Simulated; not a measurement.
# PtK2Cl6, B3LYP: a self-consistent calculation at fixed positions

Program: an electronic-structure code (development build), plane waves with its own PAW datasets. The cell matches entry 1010509 of the Crystallography Open Database, at 0.992 times its volume per atom.

## Input

Lengths are in Å, energies in eV and positions fractional. Keys for the starting density, mixing and convergence are left out.

```yaml
crystal:
  lattice:
    - [0.0, 4.851849, 4.851849]
    - [4.851849, 0.0, 4.851849]
    - [4.851849, 4.851849, 0.0]
  atoms:
    - { symbol: Pt, position: [0.0, 0.0, 0.0] }
    - { symbol: K, position: [0.25, 0.25, 0.25] }
    - { symbol: K, position: [0.75, 0.75, 0.75] }
    - { symbol: Cl, position: [0.76, 0.24, 0.24] }
    - { symbol: Cl, position: [0.24, 0.76, 0.24] }
    - { symbol: Cl, position: [0.24, 0.76, 0.76] }
    - { symbol: Cl, position: [0.76, 0.24, 0.76] }
    - { symbol: Cl, position: [0.24, 0.24, 0.76] }
    - { symbol: Cl, position: [0.76, 0.76, 0.24] }
kpoints:
  mp_grid: { grid: [2, 2, 2], shift: [0, 0, 0] }
magnetization:
  spin_polarized: false
scf:
  occupations: { method: fermi_dirac }
hamiltonian:
  pseudopotentials: { kind: paw }
  xc: b3lyp
basis:
  ecutwfc: 420
```

## Result

The hybrid ran on the mesh above. Its free energy and density were then corrected to a 3×3×3 mesh, by adding the change that a BLYP run showed between the two meshes.

- Free energy: -22145.3642 eV per cell, -2460.5960 eV per atom (its zero depends on the PAW datasets)
- Valence electrons: 78
- k-points at the start of the run: 3
- Spin: not polarised

Electrons near each atom are the smooth valence density's integral over a sphere (radii in Å: Pt 1.40, K 1.40, Cl 1.28). The spheres may overlap, only waves up to 11 Å⁻¹ are summed, and the values aren't ionic charges.

| Atom | Electrons |
|---|---|
| Pt 1 | 17.15 |
| K 2 | 7.79 |
| K 3 | 7.79 |
| Cl 4 | 6.26 |
| Cl 5 | 6.26 |
| Cl 6 | 6.26 |
| Cl 7 | 6.26 |
| Cl 8 | 6.26 |
| Cl 9 | 6.26 |

Long-wave Fourier components of the smooth valence density, as its integral over the cell times exp(-iG·r), in electrons:

| h k l | d, Å | Re | Im |
|---|---|---|---|
| 0 1 0 | 5.602 | 17.4 | 0.00 |
| 1 0 0 | 5.602 | 17.4 | 0.00 |
| 1 1 1 | 5.602 | 17.4 | 0.00 |
| 0 0 1 | 5.602 | 17.4 | 0.00 |
| 0 1 1 | 4.852 | 11.5 | 0.00 |
| 1 0 1 | 4.852 | 11.5 | 0.00 |
| 1 1 0 | 4.852 | 11.5 | 0.00 |
| 1 1 2 | 3.431 | 14.8 | 0.00 |
| 1 2 1 | 3.431 | 14.8 | 0.00 |
| 1 -1 0 | 3.431 | 14.8 | 0.00 |
| 2 1 1 | 3.431 | 14.8 | 0.00 |
| 0 1 -1 | 3.431 | 14.8 | 0.00 |
| 1 0 -1 | 3.431 | 14.8 | 0.00 |
| 0 2 1 | 2.926 | 10.1 | 0.00 |

This state isn't known to be the ground state.
